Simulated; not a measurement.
# Bi4Fe4O12, PBE: a self-consistent calculation at fixed positions

Program: an electronic-structure code (development build), plane waves with its own PAW datasets. The cell matches entry 1001090 of the Crystallography Open Database, at 1.007 times its volume per atom.

## Input

Lengths are in Å, energies in eV and positions fractional. Keys for the starting density, mixing and convergence are left out.

```yaml
crystal:
  lattice:
    - [2.80062708, -1.61694161, 9.26725074]
    - [-2.80062708, 1.61694161, 4.63362537]
    - [2.80062708, 4.85082484, 0.0]
  atoms:
    - { symbol: Bi, position: [0.0, 0.0, 0.0] }
    - { symbol: Bi, position: [0.5, 0.0, 0.5] }
    - { symbol: Bi, position: [0.0, 0.5, 0.5] }
    - { symbol: Bi, position: [0.5, 0.5, 0.0] }
    - { symbol: Fe, position: [0.2212, 0.2212, 0.0], spin: 4.0 }
    - { symbol: Fe, position: [0.7212, 0.2212, 0.5], spin: -4.0 }
    - { symbol: Fe, position: [0.2212, 0.7212, 0.5], spin: 4.0 }
    - { symbol: Fe, position: [0.7212, 0.7212, 0.0], spin: -4.0 }
    - { symbol: O, position: [0.1698, 0.5233, 0.2275] }
    - { symbol: O, position: [0.6698, 0.5233, 0.7275] }
    - { symbol: O, position: [0.2328, 0.3973, 0.7095] }
    - { symbol: O, position: [0.7328, 0.3973, 0.2095] }
    - { symbol: O, position: [0.4603, 0.9423, 0.063] }
    - { symbol: O, position: [0.9603, 0.9423, 0.563] }
    - { symbol: O, position: [0.1698, 0.0233, 0.2725] }
    - { symbol: O, position: [0.6698, 0.0233, 0.7725] }
    - { symbol: O, position: [0.2328, 0.8973, 0.7905] }
    - { symbol: O, position: [0.7328, 0.8973, 0.2905] }
    - { symbol: O, position: [0.4603, 0.4423, 0.437] }
    - { symbol: O, position: [0.9603, 0.4423, 0.937] }
kpoints:
  mp_grid: { grid: [3, 4, 3], shift: [0.5, 0.0, 0.0] }
magnetization:
  spin_polarized: true
scf:
  occupations: { method: fermi_dirac }
hamiltonian:
  pseudopotentials: { kind: paw }
  xc: pbe
basis:
  ecutwfc: 420
```

## Result

- Free energy: -74311.8858 eV per cell, -3715.5943 eV per atom (its zero depends on the PAW datasets)
- Energy extrapolated to zero smearing: -74311.8774 eV per cell
- Valence electrons: 196
- k-points at the start of the run: 19 (the crystal's symmetry wasn't imposed)
- Spin: collinear
- Total spin moment of the cell: about 0.0 μB

Electrons near each atom are the smooth valence density's integral over a sphere (radii in Å: Bi 1.40, Fe 1.40, O 0.95). The spheres may overlap, only waves up to 11 Å⁻¹ are summed, and the values aren't ionic charges. The spin moments are the program's own, from other spheres that don't overlap.

| Atom | Electrons | Spin moment, μB |
|---|---|---|
| Bi 1 | 12.60 | 0.00 |
| Bi 2 | 12.60 | 0.00 |
| Bi 3 | 12.60 | 0.00 |
| Bi 4 | 12.60 | 0.00 |
| Fe 5 | 15.93 | -3.46 |
| Fe 6 | 15.93 | -3.46 |
| Fe 7 | 15.93 | 3.46 |
| Fe 8 | 15.93 | 3.46 |
| O 9 | 5.66 | -0.06 |
| O 10 | 5.66 | -0.06 |
| O 11 | 5.66 | -0.06 |
| O 12 | 5.66 | -0.06 |
| O 13 | 5.66 | -0.06 |
| O 14 | 5.66 | -0.06 |
| O 15 | 5.66 | 0.06 |
| O 16 | 5.66 | 0.06 |
| O 17 | 5.66 | 0.06 |
| O 18 | 5.66 | 0.06 |
| O 19 | 5.66 | 0.07 |
| O 20 | 5.66 | 0.06 |

Long-wave Fourier components of the smooth valence density, as its integral over the cell times exp(-iG·r), in electrons:

| h k l | d, Å | Re | Im |
|---|---|---|---|
| 1 1 -1 | 3.978 | -21.1 | -30.0 |
| 2 0 0 | 3.978 | -21.1 | -30.0 |
| 1 1 1 | 3.978 | -21.1 | -30.0 |
| 3 1 1 | 2.825 | 53.6 | 16.7 |
| 2 2 0 | 2.825 | 53.6 | 16.7 |
| 3 1 -1 | 2.825 | 53.6 | 16.7 |
| 1 -1 1 | 2.801 | 52.8 | 0.00 |
| 0 0 2 | 2.801 | 52.8 | 0.00 |
| 1 -1 -1 | 2.801 | 52.8 | 0.00 |
| 3 0 1 | 2.397 | -16.9 | 14.4 |
| 1 2 -1 | 2.397 | 16.9 | -14.4 |
| 2 1 2 | 2.397 | 16.9 | -14.4 |
| 2 1 -2 | 2.397 | -16.9 | 14.4 |
| 3 0 -1 | 2.397 | 16.9 | -14.4 |

This state isn't known to be the ground state.
